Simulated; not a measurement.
# Bi2K2F12, a composed functional: a self-consistent calculation at fixed positions

Program: an electronic-structure code (development build), plane waves with its own PAW datasets. The cell is disordered. It was generated, and needn't be a real material.

## Input

Lengths are in Å, energies in eV and positions fractional. Keys for the starting density, mixing and convergence are left out.

```yaml
crystal:
  lattice:
    - [6.669762, -0.603756, 0.057904]
    - [-0.001224, 6.733021, -1.976945]
    - [-0.4511, 0.375434, 6.853209]
  atoms:
    - { symbol: Bi, position: [0.267492, 0.70868, 0.430691] }
    - { symbol: Bi, position: [0.528201, 0.267382, 0.528865] }
    - { symbol: K, position: [0.193507, 0.538776, 0.8889] }
    - { symbol: K, position: [0.77739, 0.867509, 0.692851] }
    - { symbol: F, position: [0.343454, 0.102871, 0.163911] }
    - { symbol: F, position: [0.113121, 0.994759, 0.294717] }
    - { symbol: F, position: [0.025244, 0.379754, 0.23873] }
    - { symbol: F, position: [0.837225, 0.916184, 0.154625] }
    - { symbol: F, position: [0.622935, 0.22939, 0.978999] }
    - { symbol: F, position: [0.147222, 0.114883, 0.940446] }
    - { symbol: F, position: [0.664726, 0.518019, 0.895125] }
    - { symbol: F, position: [0.582886, 0.755266, 0.188664] }
    - { symbol: F, position: [0.882836, 0.644957, 0.266681] }
    - { symbol: F, position: [0.454625, 0.388849, 0.194239] }
    - { symbol: F, position: [0.204241, 0.063409, 0.649439] }
    - { symbol: F, position: [0.055307, 0.231228, 0.496555] }
kpoints:
  mp_grid: { grid: [3, 3, 3], shift: [0.5, 0.5, 0.5] }
magnetization:
  spin_polarized: false
scf:
  occupations: { method: fermi_dirac }
  lower_state_search: "off"
hamiltonian:
  pseudopotentials: { kind: paw }
  xc: { exchange: r2scan, correlation: pbe }
basis:
  ecutwfc: 500
```

## Result

- Free energy: -37594.2249 eV per cell, -2349.6391 eV per atom (its zero depends on the PAW datasets)
- Energy extrapolated to zero smearing: -37593.9415 eV per cell
- Valence electrons: 132
- k-points at the start of the run: 14
- Spin: not polarised

Electrons near each atom are the smooth valence density's integral over a sphere (radii in Å: Bi 1.40, K 1.40, F 0.96). The spheres may overlap, only waves up to 11 Å⁻¹ are summed, and the values aren't ionic charges.

| Atom | Electrons |
|---|---|
| Bi 1 | 12.28 |
| Bi 2 | 12.24 |
| K 3 | 7.78 |
| K 4 | 7.78 |
| F 5 | 6.47 |
| F 6 | 6.48 |
| F 7 | 6.49 |
| F 8 | 6.43 |
| F 9 | 6.49 |
| F 10 | 6.48 |
| F 11 | 6.55 |
| F 12 | 6.50 |
| F 13 | 6.51 |
| F 14 | 6.53 |
| F 15 | 6.57 |
| F 16 | 6.54 |

Long-wave Fourier components of the smooth valence density, as its integral over the cell times exp(-iG·r), in electrons:

| h k l | d, Å | Re | Im |
|---|---|---|---|
| 0 1 0 | 6.793 | 3.22 | -10.1 |
| 0 0 1 | 6.673 | -2.51 | -22.2 |
| 1 0 0 | 6.647 | -1.46 | -12.6 |
| 0 1 -1 | 5.443 | -11.7 | -3.14 |
| 1 -1 0 | 5.025 | 19.3 | -13.3 |
| 1 0 -1 | 4.922 | 0.65 | 15.7 |
| 1 0 1 | 4.522 | -7.05 | 8.98 |
| 1 1 0 | 4.517 | 0.26 | 1.47 |
| 0 1 1 | 4.283 | 2.39 | 0.22 |
| 1 -1 1 | 4.245 | 7.50 | -0.60 |
| 1 1 -1 | 4.178 | -5.25 | -5.52 |
| 1 -1 -1 | 3.817 | 7.91 | -0.32 |
| 1 1 1 | 3.417 | -8.60 | 5.05 |
| 0 2 0 | 3.397 | -7.90 | -7.34 |

This state isn't known to be the ground state.
